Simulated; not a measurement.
# KYbSe2, r2SCAN: a self-consistent calculation at fixed positions

Program: an electronic-structure code (development build), plane waves with its own PAW datasets. The cell is disordered. It was generated, and needn't be a real material.

## Input

Lengths are in Å, energies in eV and positions fractional. Keys for the starting density, mixing and convergence are left out.

```yaml
crystal:
  lattice:
    - [4.827243, 0.567656, -0.05282]
    - [-0.092566, 4.681749, 0.633274]
    - [-1.290129, 0.633332, 5.430681]
  atoms:
    - { symbol: K, position: [0.116054, 0.013319, 0.411582] }
    - { symbol: Yb, position: [0.442806, 0.321371, 0.934869] }
    - { symbol: Se, position: [0.63738, 0.602199, 0.368406] }
    - { symbol: Se, position: [0.738249, 0.835824, 0.779217] }
kpoints:
  mp_grid: { grid: [4, 4, 4], shift: [0.0, 0.5, 0.5] }
magnetization:
  spin_polarized: false
scf:
  occupations: { method: fermi_dirac, width: 0.0131 }
  lower_state_search: standard
hamiltonian:
  pseudopotentials: { kind: paw }
  xc: r2scan
basis:
  ecutwfc: 500
```

## Result

- Free energy: -26308.2611 eV per cell, -6577.0653 eV per atom (its zero depends on the PAW datasets)
- Energy extrapolated to zero smearing: -26308.2599 eV per cell
- Valence electrons: 65
- k-points at the start of the run: 32
- Spin: not polarised

Electrons near each atom are the smooth valence density's integral over a sphere (radii in Å: K 1.40, Yb 1.40, Se 1.40). The spheres may overlap, only waves up to 11 Å⁻¹ are summed, and the values aren't ionic charges.

| Atom | Electrons |
|---|---|
| K 1 | 7.90 |
| Yb 2 | 21.94 |
| Se 3 | 14.96 |
| Se 4 | 14.99 |

Long-wave Fourier components of the smooth valence density, as the integral over the cell of the density times exp(-iG·r), in electrons:

| h k l | d, Å | Re | Im |
|---|---|---|---|
| 0 0 1 | 5.261 | 5.88 | 7.83 |
| 1 0 0 | 4.675 | -23.5 | 12.4 |
| 0 1 0 | 4.522 | -5.78 | 1.33 |
| 1 0 -1 | 4.052 | -9.79 | -2.47 |
| 0 1 1 | 4.020 | -3.27 | -10.7 |
| 1 1 0 | 3.544 | -4.34 | 7.11 |
| 1 -1 -1 | 3.136 | 7.09 | -8.82 |
| 1 0 1 | 3.119 | -17.3 | -9.96 |
| 0 1 -1 | 3.040 | -5.32 | -22.6 |
| 1 -1 0 | 3.019 | 35.5 | -10.6 |
| 1 1 1 | 2.968 | -25.0 | 15.0 |
| 1 1 -1 | 2.912 | 17.0 | 37.0 |
| 0 0 2 | 2.631 | 2.21 | 28.7 |
| 0 1 2 | 2.607 | -5.30 | -24.9 |

This state isn't known to be the ground state.
